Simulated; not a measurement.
# Cu2O6V2, a composed functional: a self-consistent calculation at fixed positions

Program: an electronic-structure code (development build), plane waves with its own PAW datasets. The cell is strained, with displaced atoms. It was generated, and needn't be a real material.

## Input

Lengths are in Å, energies in eV and positions fractional. Keys for the starting density, mixing and convergence are left out.

```yaml
crystal:
  lattice:
    - [2.524833, 4.403198, 0.008768]
    - [-2.587852, 4.439581, -0.009786]
    - [0.038547, -2.948148, 4.828138]
  atoms:
    - { symbol: Cu, position: [0.130982, 0.129711, 0.457384] }
    - { symbol: Cu, position: [0.829306, 0.864886, 0.576997] }
    - { symbol: O, position: [0.475651, 0.691024, 0.234417] }
    - { symbol: O, position: [0.046917, 0.458209, 0.21248] }
    - { symbol: O, position: [0.73634, 0.073445, 0.226582] }
    - { symbol: O, position: [0.565113, 0.265551, 0.749099] }
    - { symbol: O, position: [0.941874, 0.544973, 0.755691] }
    - { symbol: O, position: [0.297853, 0.907006, 0.784428] }
    - { symbol: V, position: [0.356154, 0.356631, 0.029393] }
    - { symbol: V, position: [0.673976, 0.618729, 0.949706] }
kpoints:
  mp_grid: { grid: [4, 4, 4], shift: [0.0, 0.5, 0.5] }
magnetization:
  spin_polarized: false
scf:
  occupations: { method: cold, width: 0.0235 }
  lower_state_search: "off"
hamiltonian:
  pseudopotentials: { kind: paw }
  xc: { exchange: { rpbe: 0.73, b88: 0.27 }, correlation: pbe }
basis:
  ecutwfc: 420
```

## Result

- Free energy: -22512.2584 eV per cell, -2251.2258 eV per atom (its zero depends on the PAW datasets)
- Energy extrapolated to zero smearing: -22512.2584 eV per cell
- Valence electrons: 100
- k-points at the start of the run: 32
- Spin: not polarised

Electrons near each atom are the smooth valence density's integral over a sphere (radii in Å: Cu 1.40, O 0.95, V 1.40). The spheres may overlap, only waves up to 11 Å⁻¹ are summed, and the values aren't ionic charges.

| Atom | Electrons |
|---|---|
| Cu 1 | 18.49 |
| Cu 2 | 18.62 |
| O 3 | 5.68 |
| O 4 | 5.64 |
| O 5 | 5.62 |
| O 6 | 5.70 |
| O 7 | 5.69 |
| O 8 | 5.64 |
| V 9 | 12.97 |
| V 10 | 13.29 |

Long-wave Fourier components of the smooth valence density, as its integral over the cell times exp(-iG·r), in electrons:

| h k l | d, Å | Re | Im |
|---|---|---|---|
| 0 0 1 | 4.828 | -6.98 | 4.79 |
| 0 1 0 | 4.249 | 5.12 | -0.35 |
| 1 1 -1 | 4.229 | 6.07 | 5.07 |
| 1 0 0 | 4.216 | 6.16 | 5.21 |
| 0 1 -1 | 3.804 | -22.0 | -1.87 |
| 1 1 0 | 3.773 | -12.9 | -1.21 |
| 1 0 -1 | 3.749 | -16.5 | -0.79 |
| 1 0 1 | 2.804 | -31.5 | -1.20 |
| 1 1 -2 | 2.801 | -33.0 | -7.71 |
| 0 1 1 | 2.801 | -36.3 | 1.61 |
| 1 2 -1 | 2.569 | 29.9 | 6.28 |
| 1 -1 0 | 2.556 | 28.5 | 1.11 |
| 2 1 -1 | 2.538 | 26.9 | 8.69 |
| 0 1 -2 | 2.435 | 0.02 | -2.08 |

This state isn't known to be the ground state.
